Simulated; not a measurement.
# O2SeYb2, B3LYP: a self-consistent calculation at fixed positions

Program: an electronic-structure code (development build), plane waves with its own PAW datasets. The cell is a known structure type with other elements put in, at an estimated volume. It was generated, and needn't be a real material.

## Input

Lengths are in Å, energies in eV and positions fractional. Keys for the starting density, mixing and convergence are left out.

```yaml
crystal:
  lattice:
    - [3.730882, 0.0, 0.0]
    - [-1.865441, 3.231043, 0.0]
    - [0.0, 0.0, 6.585254]
  atoms:
    - { symbol: O, position: [0.3333, 0.6667, 0.62], spin: 0.0 }
    - { symbol: O, position: [0.6667, 0.3333, 0.38], spin: 0.0 }
    - { symbol: Se, position: [0.0, 0.0, 0.0], spin: 0.0 }
    - { symbol: Yb, position: [0.3333, 0.6667, 0.29], spin: -1.0 }
    - { symbol: Yb, position: [0.6667, 0.3333, 0.71], spin: 1.0 }
kpoints:
  mp_grid: { grid: [6, 6, 3], shift: [0, 0, 0] }
magnetization:
  spin_polarized: true
scf:
  occupations: { method: gaussian, width: 0.0947 }
hamiltonian:
  pseudopotentials: { kind: paw }
  xc: b3lyp
basis:
  ecutwfc: 420
```

## Result

- Free energy: -34240.1248 eV per cell, -6848.0250 eV per atom (its zero depends on the PAW datasets)
- Energy extrapolated to zero smearing: -34240.1248 eV per cell
- Valence electrons: 76
- k-points at the start of the run: 34
- Spin: collinear
- Total spin moment of the cell: about 0.0 μB

Electrons near each atom are the smooth valence density's integral over a sphere (radii in Å: O 0.95, Se 1.40, Yb 1.40). The spheres may overlap, only waves up to 11 Å⁻¹ are summed, and the values aren't ionic charges. The spin moments are the program's own, from other spheres that don't overlap.

| Atom | Electrons | Spin moment, μB |
|---|---|---|
| O 1 | 5.82 | 0.00 |
| O 2 | 5.82 | 0.00 |
| Se 3 | 15.37 | 0.00 |
| Yb 4 | 22.06 | -0.97 |
| Yb 5 | 22.06 | 0.97 |

Long-wave Fourier components of the smooth valence density, as the integral over the cell of the density times exp(-iG·r), in electrons:

| h k l | d, Å | Re | Im |
|---|---|---|---|
| 0 0 1 | 6.585 | -4.37 | 0.00 |
| 0 0 2 | 3.293 | -17.7 | 0.00 |
| 0 1 0 | 3.231 | -10.3 | 0.00 |
| 1 0 0 | 3.231 | -10.3 | 0.00 |
| 1 -1 0 | 3.231 | -10.4 | 0.00 |
| 0 1 1 | 2.901 | 39.4 | 0.00 |
| 0 1 -1 | 2.901 | -3.33 | 0.00 |
| 1 0 1 | 2.901 | -3.33 | 0.00 |
| 1 0 -1 | 2.901 | 39.4 | 0.00 |
| 1 -1 1 | 2.901 | 39.4 | 0.00 |
| 1 -1 -1 | 2.901 | -3.32 | 0.00 |
| 0 1 2 | 2.306 | 15.6 | 0.00 |
| 0 1 -2 | 2.306 | 25.4 | 0.00 |
| 1 0 2 | 2.306 | 25.4 | 0.00 |

This state isn't known to be the ground state.
